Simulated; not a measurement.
# NaSbCs2Cl6, r2SCAN: a self-consistent calculation at fixed positions

Program: an electronic-structure code (development build), plane waves with its own PAW datasets. The cell is a known structure type with other elements put in, then strained and with its atoms displaced. It was generated, and needn't be a real material.

## Input

Lengths are in Å, energies in eV and positions fractional. Keys for the starting density, mixing and convergence are left out.

```yaml
crystal:
  lattice:
    - [-0.00064, 5.382367, 5.380227]
    - [5.379589, -0.001057, 5.380644]
    - [5.379183, 5.382379, -0.000652]
  atoms:
    - { symbol: Na, position: [0.982482, 0.983253, 0.960836] }
    - { symbol: Sb, position: [0.504144, 0.500692, 0.454345] }
    - { symbol: Cs, position: [0.229021, 0.251531, 0.241222] }
    - { symbol: Cs, position: [0.786497, 0.722112, 0.753778] }
    - { symbol: Cl, position: [0.729418, 0.276312, 0.259612] }
    - { symbol: Cl, position: [0.253656, 0.78614, 0.225392] }
    - { symbol: Cl, position: [0.203414, 0.777283, 0.757162] }
    - { symbol: Cl, position: [0.730775, 0.280926, 0.702686] }
    - { symbol: Cl, position: [0.295476, 0.233186, 0.732753] }
    - { symbol: Cl, position: [0.760719, 0.709807, 0.246619] }
kpoints:
  mp_grid: { grid: [3, 3, 3], shift: [0.0, 0.0, 0.0] }
magnetization:
  spin_polarized: false
scf:
  occupations: { method: gaussian, width: 0.0153 }
  lower_state_search: "off"
hamiltonian:
  pseudopotentials: { kind: paw }
  xc: r2scan
basis:
  ecutwfc: 500
```

## Result

- Free energy: -25877.3883 eV per cell, -2587.7388 eV per atom (its zero depends on the PAW datasets)
- Energy extrapolated to zero smearing: -25877.3883 eV per cell
- Valence electrons: 84
- k-points at the start of the run: 14
- Spin: not polarised

Electrons near each atom are the smooth valence density's integral over a sphere (radii in Å: Na 1.40, Sb 1.40, Cs 1.40, Cl 1.28). The spheres may overlap, only waves up to 11 Å⁻¹ are summed, and the values aren't ionic charges.

| Atom | Electrons |
|---|---|
| Na 1 | 8.48 |
| Sb 2 | 13.02 |
| Cs 3 | 6.67 |
| Cs 4 | 6.67 |
| Cl 5 | 6.34 |
| Cl 6 | 6.23 |
| Cl 7 | 6.28 |
| Cl 8 | 6.25 |
| Cl 9 | 6.23 |
| Cl 10 | 6.27 |

Long-wave Fourier components of the smooth valence density, as its integral over the cell times exp(-iG·r), in electrons:

| h k l | d, Å | Re | Im |
|---|---|---|---|
| 0 1 0 | 6.214 | -6.49 | 0.83 |
| 0 0 1 | 6.214 | -5.28 | -1.56 |
| 1 0 0 | 6.214 | -3.44 | 1.21 |
| 1 1 1 | 6.213 | -11.4 | 0.27 |
| 1 0 1 | 5.383 | 18.9 | 3.68 |
| 1 1 0 | 5.381 | 19.1 | -0.48 |
| 0 1 1 | 5.380 | 18.3 | 10.4 |
| 0 1 -1 | 3.806 | 17.3 | -1.57 |
| 1 -1 0 | 3.805 | 16.9 | -10.4 |
| 2 1 1 | 3.805 | 15.4 | 8.11 |
| 1 1 2 | 3.805 | 14.1 | 9.82 |
| 1 0 -1 | 3.804 | 16.8 | -6.57 |
| 1 2 1 | 3.804 | 15.8 | 5.72 |
| 1 -1 1 | 3.246 | 1.30 | -0.35 |

This state isn't known to be the ground state.
